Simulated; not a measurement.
# KPt2S2, r2SCAN: a self-consistent calculation at fixed positions

Program: an electronic-structure code (development build), plane waves with its own PAW datasets. The cell is a known structure type with other elements put in, at an estimated volume. It was generated, and needn't be a real material.

## Input

Lengths are in Å, energies in eV and positions fractional. Keys for the starting density, mixing and convergence are left out.

```yaml
crystal:
  lattice:
    - [-2.766201, 2.7799, 0.0]
    - [2.766201, 0.0, 6.674793]
    - [2.766201, 2.7799, 0.0]
  atoms:
    - { symbol: K, position: [0.5, 0.0, 0.5] }
    - { symbol: Pt, position: [0.25, 0.5, 0.25] }
    - { symbol: Pt, position: [0.75, 0.5, 0.75] }
    - { symbol: S, position: [0.1428, 0.2856, 0.8572] }
    - { symbol: S, position: [0.8572, 0.7144, 0.1428] }
kpoints:
  mp_grid: { grid: [5, 3, 5], shift: [0.0, 0.0, 0.0] }
magnetization:
  spin_polarized: false
scf:
  occupations: { method: fermi_dirac }
  lower_state_search: "off"
hamiltonian:
  pseudopotentials: { kind: paw }
  xc: r2scan
basis:
  ecutwfc: 500
```

## Result

- Free energy: -28428.7369 eV per cell, -5685.7474 eV per atom (its zero depends on the PAW datasets)
- Energy extrapolated to zero smearing: -28428.6169 eV per cell
- Valence electrons: 57
- k-points at the start of the run: 24
- Spin: not polarised

Electrons near each atom are the smooth valence density's integral over a sphere (radii in Å: K 1.40, Pt 1.40, S 1.32). The spheres may overlap, only waves up to 11 Å⁻¹ are summed, and the values aren't ionic charges.

| Atom | Electrons |
|---|---|
| K 1 | 7.83 |
| Pt 2 | 17.20 |
| Pt 3 | 17.20 |
| S 4 | 5.52 |
| S 5 | 5.52 |

Long-wave Fourier components of the smooth valence density, as its integral over the cell times exp(-iG·r), in electrons:

| h k l | d, Å | Re | Im |
|---|---|---|---|
| 0 1 0 | 6.675 | -26.7 | 0.00 |
| 0 0 1 | 3.763 | -1.54 | 0.00 |
| 0 1 1 | 3.763 | -1.54 | 0.00 |
| 1 0 0 | 3.763 | -1.54 | 0.00 |
| 1 -1 0 | 3.763 | -1.54 | 0.00 |
| 0 2 0 | 3.337 | 23.6 | 0.00 |
| 0 1 -1 | 2.942 | -9.30 | 0.00 |
| 0 2 1 | 2.942 | -9.30 | 0.00 |
| 1 1 0 | 2.942 | -9.30 | 0.00 |
| 1 -2 0 | 2.942 | -9.30 | 0.00 |
| 1 0 1 | 2.780 | -11.0 | 0.00 |
| 1 -1 -1 | 2.766 | -11.0 | 0.00 |
| 1 1 1 | 2.566 | 22.0 | 0.00 |
| 1 -1 1 | 2.566 | 22.0 | 0.00 |

This state isn't known to be the ground state.
